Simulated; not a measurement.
# F6NaHgCs2, r2SCAN: a self-consistent calculation at fixed positions

Program: an electronic-structure code (development build), plane waves with its own PAW datasets. The cell is a known structure type with other elements put in, at an estimated volume. It was generated, and needn't be a real material.

## Input

Lengths are in Å, energies in eV and positions fractional. Keys for the starting density, mixing and convergence are left out.

```yaml
crystal:
  lattice:
    - [0.0, 4.594475, 4.594475]
    - [4.594475, 0.0, 4.594475]
    - [4.594475, 4.594475, 0.0]
  atoms:
    - { symbol: F, position: [0.76, 0.24, 0.24] }
    - { symbol: F, position: [0.24, 0.76, 0.24] }
    - { symbol: F, position: [0.24, 0.76, 0.76] }
    - { symbol: F, position: [0.76, 0.24, 0.76] }
    - { symbol: F, position: [0.24, 0.24, 0.76] }
    - { symbol: F, position: [0.76, 0.76, 0.24] }
    - { symbol: Na, position: [0.5, 0.5, 0.5] }
    - { symbol: Hg, position: [0.0, 0.0, 0.0] }
    - { symbol: Cs, position: [0.25, 0.25, 0.25] }
    - { symbol: Cs, position: [0.75, 0.75, 0.75] }
kpoints:
  mp_grid: { grid: [4, 4, 4], shift: [0.0, 0.0, 0.0] }
magnetization:
  spin_polarized: false
scf:
  occupations: { method: fermi_dirac }
  lower_state_search: "off"
hamiltonian:
  pseudopotentials: { kind: paw }
  xc: r2scan
basis:
  ecutwfc: 500
```

## Result

- Free energy: -31552.9555 eV per cell, -3155.2956 eV per atom (its zero depends on the PAW datasets)
- Energy extrapolated to zero smearing: -31552.8535 eV per cell
- Valence electrons: 89
- k-points at the start of the run: 8
- Spin: not polarised

Electrons near each atom are the smooth valence density's integral over a sphere (radii in Å: F 0.96, Na 1.40, Hg 1.40, Cs 1.40). The spheres may overlap, only waves up to 11 Å⁻¹ are summed, and the values aren't ionic charges.

| Atom | Electrons |
|---|---|
| F 1 | 6.67 |
| F 2 | 6.67 |
| F 3 | 6.67 |
| F 4 | 6.67 |
| F 5 | 6.67 |
| F 6 | 6.67 |
| Na 7 | 8.26 |
| Hg 8 | 18.42 |
| Cs 9 | 6.68 |
| Cs 10 | 6.68 |

Long-wave Fourier components of the smooth valence density, as its integral over the cell times exp(-iG·r), in electrons:

| h k l | d, Å | Re | Im |
|---|---|---|---|
| 0 1 0 | 5.305 | 11.3 | 0.00 |
| 1 0 0 | 5.305 | 11.3 | 0.00 |
| 1 1 1 | 5.305 | 11.3 | 0.00 |
| 0 0 1 | 5.305 | 11.3 | 0.00 |
| 0 1 1 | 4.595 | 25.6 | 0.00 |
| 1 0 1 | 4.595 | 25.6 | 0.00 |
| 1 1 0 | 4.595 | 25.6 | 0.00 |
| 1 2 1 | 3.249 | 15.6 | 0.00 |
| 2 1 1 | 3.249 | 15.6 | 0.00 |
| 0 1 -1 | 3.249 | 15.6 | 0.00 |
| 1 0 -1 | 3.249 | 15.6 | 0.00 |
| 1 1 2 | 3.249 | 15.6 | 0.00 |
| 1 -1 0 | 3.249 | 15.6 | 0.00 |
| 0 1 2 | 2.771 | 4.51 | 0.00 |

This state isn't known to be the ground state.
